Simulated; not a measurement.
# Pb4O8H4, PBE: a self-consistent calculation at fixed positions

Program: an electronic-structure code (development build), plane waves with its own PAW datasets. The cell is a known structure type with other elements put in, then strained and with its atoms displaced. It was generated, and needn't be a real material.

## Input

Lengths are in Å, energies in eV and positions fractional. Keys for the starting density, mixing and convergence are left out.

```yaml
crystal:
  lattice:
    - [5.00845, -0.030849, 0.015198]
    - [-0.066544, 10.476572, -0.100838]
    - [0.009895, -0.030437, 3.228384]
  atoms:
    - { symbol: Pb, position: [0.04068, 0.858709, 0.241461] }
    - { symbol: Pb, position: [0.952413, 0.143845, 0.750833] }
    - { symbol: Pb, position: [0.545043, 0.644172, 0.75679] }
    - { symbol: Pb, position: [0.448516, 0.357663, 0.235223] }
    - { symbol: O, position: [0.706235, 0.19602, 0.241751] }
    - { symbol: O, position: [0.289591, 0.802205, 0.737736] }
    - { symbol: O, position: [0.205486, 0.301831, 0.74794] }
    - { symbol: O, position: [0.795895, 0.70123, 0.250104] }
    - { symbol: O, position: [0.200415, 0.05894, 0.244679] }
    - { symbol: O, position: [0.794974, 0.941619, 0.745015] }
    - { symbol: O, position: [0.694181, 0.44796, 0.749073] }
    - { symbol: O, position: [0.300065, 0.555248, 0.249707] }
    - { symbol: H, position: [0.378489, 0.109998, 0.25224] }
    - { symbol: H, position: [0.619205, 0.886954, 0.743245] }
    - { symbol: H, position: [0.878583, 0.385712, 0.756193] }
    - { symbol: H, position: [0.118919, 0.607506, 0.244467] }
kpoints:
  mp_grid: { grid: [4, 2, 6], shift: [0.0, 0.5, 0.5] }
magnetization:
  spin_polarized: false
scf:
  occupations: { method: fermi_dirac }
  lower_state_search: "off"
hamiltonian:
  pseudopotentials: { kind: paw }
  xc: pbe
basis:
  ecutwfc: 420
```

## Result

- Free energy: -52215.6423 eV per cell, -3263.4776 eV per atom (its zero depends on the PAW datasets)
- Energy extrapolated to zero smearing: -52215.5610 eV per cell
- Valence electrons: 108
- k-points at the start of the run: 24
- Spin: not polarised

Electrons near each atom are the smooth valence density's integral over a sphere (radii in Å: Pb 1.40, O 0.95, H 0.66). The spheres may overlap, only waves up to 11 Å⁻¹ are summed, and the values aren't ionic charges.

| Atom | Electrons |
|---|---|
| Pb 1 | 12.45 |
| Pb 2 | 12.45 |
| Pb 3 | 12.43 |
| Pb 4 | 12.43 |
| O 5 | 5.75 |
| O 6 | 5.74 |
| O 7 | 5.78 |
| O 8 | 5.77 |
| O 9 | 5.87 |
| O 10 | 5.86 |
| O 11 | 5.79 |
| O 12 | 5.85 |
| H 13 | 0.90 |
| H 14 | 0.88 |
| H 15 | 0.72 |
| H 16 | 0.83 |

Long-wave Fourier components of the smooth valence density, as its integral over the cell times exp(-iG·r), in electrons:

| h k l | d, Å | Re | Im |
|---|---|---|---|
| 0 1 0 | 10.475 | 0.15 | 0.10 |
| 0 2 0 | 5.237 | -10.1 | 0.01 |
| 1 0 0 | 5.008 | 0.01 | -0.03 |
| 1 -1 0 | 4.540 | 27.8 | 0.76 |
| 1 1 0 | 4.497 | 26.2 | 0.65 |
| 1 -2 0 | 3.642 | -8.12 | -0.25 |
| 1 2 0 | 3.597 | 7.11 | 0.09 |
| 0 3 0 | 3.491 | -0.98 | -0.12 |
| 0 0 1 | 3.228 | 1.35 | 0.03 |
| 0 1 -1 | 3.101 | -0.15 | -0.43 |
| 0 1 1 | 3.068 | -0.65 | -0.80 |
| 1 -3 0 | 2.881 | -17.4 | -1.23 |
| 1 3 0 | 2.848 | -17.6 | -0.42 |
| 0 2 -1 | 2.772 | -3.71 | 0.34 |

This state isn't known to be the ground state.
